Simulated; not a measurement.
# Ru2Zn6, PBE: a self-consistent calculation at fixed positions

Program: an electronic-structure code (development build), plane waves with its own PAW datasets. The cell matches entry 7007706 of the Crystallography Open Database, at 1.039 times its volume per atom.

## Input

Lengths are in Å, energies in eV and positions fractional. Keys for the starting density, mixing and convergence are left out.

```yaml
crystal:
  lattice:
    - [0.0, 3.817035, 0.0]
    - [3.817035, 0.0, 0.0]
    - [1.908517, 1.908517, -7.874647]
  atoms:
    - { symbol: Ru, position: [0.11755, 0.11755, 0.7649] }
    - { symbol: Ru, position: [0.88245, 0.88245, 0.2351] }
    - { symbol: Zn, position: [0.5, 0.0, 0.0] }
    - { symbol: Zn, position: [0.0, 0.5, 0.0] }
    - { symbol: Zn, position: [0.75, 0.25, 0.5] }
    - { symbol: Zn, position: [0.25, 0.75, 0.5] }
    - { symbol: Zn, position: [0.62872, 0.62872, 0.74256] }
    - { symbol: Zn, position: [0.37128, 0.37128, 0.25744] }
kpoints:
  mp_grid: { grid: [5, 5, 3], shift: [0.0, 0.0, 0.0] }
magnetization:
  spin_polarized: false
scf:
  occupations: { method: fermi_dirac }
  lower_state_search: "off"
hamiltonian:
  pseudopotentials: { kind: paw }
  xc: pbe
basis:
  ecutwfc: 420
```

## Result

- Free energy: -31672.5891 eV per cell, -3959.0736 eV per atom (its zero depends on the PAW datasets)
- Energy extrapolated to zero smearing: -31672.5203 eV per cell
- Valence electrons: 104
- k-points at the start of the run: 24
- Spin: not polarised

Electrons near each atom are the smooth valence density's integral over a sphere (radii in Å: Ru 1.40, Zn 1.40). The spheres may overlap, only waves up to 11 Å⁻¹ are summed, and the values aren't ionic charges.

| Atom | Electrons |
|---|---|
| Ru 1 | 15.11 |
| Ru 2 | 15.11 |
| Zn 3 | 11.57 |
| Zn 4 | 11.57 |
| Zn 5 | 11.45 |
| Zn 6 | 11.45 |
| Zn 7 | 11.45 |
| Zn 8 | 11.45 |

Long-wave Fourier components of the smooth valence density, as the integral over the cell of the density times exp(-iG·r), in electrons:

| h k l | d, Å | Re | Im |
|---|---|---|---|
| 0 0 1 | 7.875 | 1.69 | 0.00 |
| 0 0 2 | 3.937 | -4.04 | 0.00 |
| 1 0 0 | 3.710 | 4.03 | 0.00 |
| 0 1 0 | 3.710 | 4.03 | 0.00 |
| 0 1 1 | 3.710 | 4.02 | 0.00 |
| 1 0 1 | 3.710 | 4.02 | 0.00 |
| 0 1 2 | 3.087 | 1.01 | 0.00 |
| 0 1 -1 | 3.087 | 1.01 | 0.00 |
| 1 0 2 | 3.087 | 1.01 | 0.00 |
| 1 0 -1 | 3.087 | 1.01 | 0.00 |
| 1 1 1 | 2.699 | 1.48 | 0.00 |
| 1 -1 0 | 2.699 | 1.48 | 0.00 |
| 0 0 3 | 2.625 | -2.53 | 0.00 |
| 1 1 0 | 2.553 | 0.78 | 0.00 |

This state isn't known to be the ground state.
